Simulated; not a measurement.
# Na2O2Ir, r2SCAN: a self-consistent calculation at fixed positions

Program: an electronic-structure code (development build), plane waves with its own PAW datasets. The cell is a known structure type with other elements put in, then strained and with its atoms displaced. It was generated, and needn't be a real material.

## Input

Lengths are in Å, energies in eV and positions fractional. Keys for the starting density, mixing and convergence are left out.

```yaml
crystal:
  lattice:
    - [0.006921, 3.077271, -0.025045]
    - [4.506856, 0.010174, 0.001162]
    - [2.255673, 1.582217, -4.637885]
  atoms:
    - { symbol: Na, position: [0.344111, 0.309888, 0.355761] }
    - { symbol: Na, position: [0.699983, 0.670409, 0.644497] }
    - { symbol: O, position: [0.379314, 0.844727, 0.287711] }
    - { symbol: O, position: [0.591472, 0.123173, 0.722807] }
    - { symbol: Ir, position: [0.014042, 0.011885, 0.996387] }
kpoints:
  mp_grid: { grid: [6, 5, 4], shift: [0.5, 0.0, 0.0] }
magnetization:
  spin_polarized: false
scf:
  occupations: { method: fermi_dirac }
  lower_state_search: "off"
hamiltonian:
  pseudopotentials: { kind: paw }
  xc: r2scan
basis:
  ecutwfc: 500
```

## Result

- Free energy: -16062.8893 eV per cell, -3212.5779 eV per atom (its zero depends on the PAW datasets)
- Energy extrapolated to zero smearing: -16062.8237 eV per cell
- Valence electrons: 47
- k-points at the start of the run: 60
- Spin: not polarised

Electrons near each atom are the smooth valence density's integral over a sphere (radii in Å: Na 1.40, O 0.95, Ir 1.40). The spheres may overlap, only waves up to 11 Å⁻¹ are summed, and the values aren't ionic charges.

| Atom | Electrons |
|---|---|
| Na 1 | 8.56 |
| Na 2 | 8.56 |
| O 3 | 5.74 |
| O 4 | 5.81 |
| Ir 5 | 16.40 |

Long-wave Fourier components of the smooth valence density, as its integral over the cell times exp(-iG·r), in electrons:

| h k l | d, Å | Re | Im |
|---|---|---|---|
| 0 0 1 | 4.625 | 1.67 | 0.36 |
| 0 1 0 | 4.053 | 12.7 | -0.66 |
| 0 1 1 | 4.051 | 12.1 | -0.67 |
| 1 0 1 | 2.934 | 0.15 | -0.04 |
| 1 0 0 | 2.905 | -2.86 | -0.69 |
| 1 1 1 | 2.546 | 13.0 | -3.40 |
| 0 1 -1 | 2.546 | 13.3 | -0.99 |
| 0 1 2 | 2.544 | 13.2 | 0.24 |
| 1 -1 0 | 2.536 | 12.6 | -2.48 |
| 0 0 2 | 2.313 | -2.01 | 0.79 |
| 0 2 1 | 2.253 | 24.9 | 1.75 |
| 1 1 2 | 2.243 | 2.96 | 0.12 |
| 1 -1 1 | 2.237 | 2.70 | 1.40 |
| 1 1 0 | 2.218 | -0.54 | -0.58 |

This state isn't known to be the ground state.
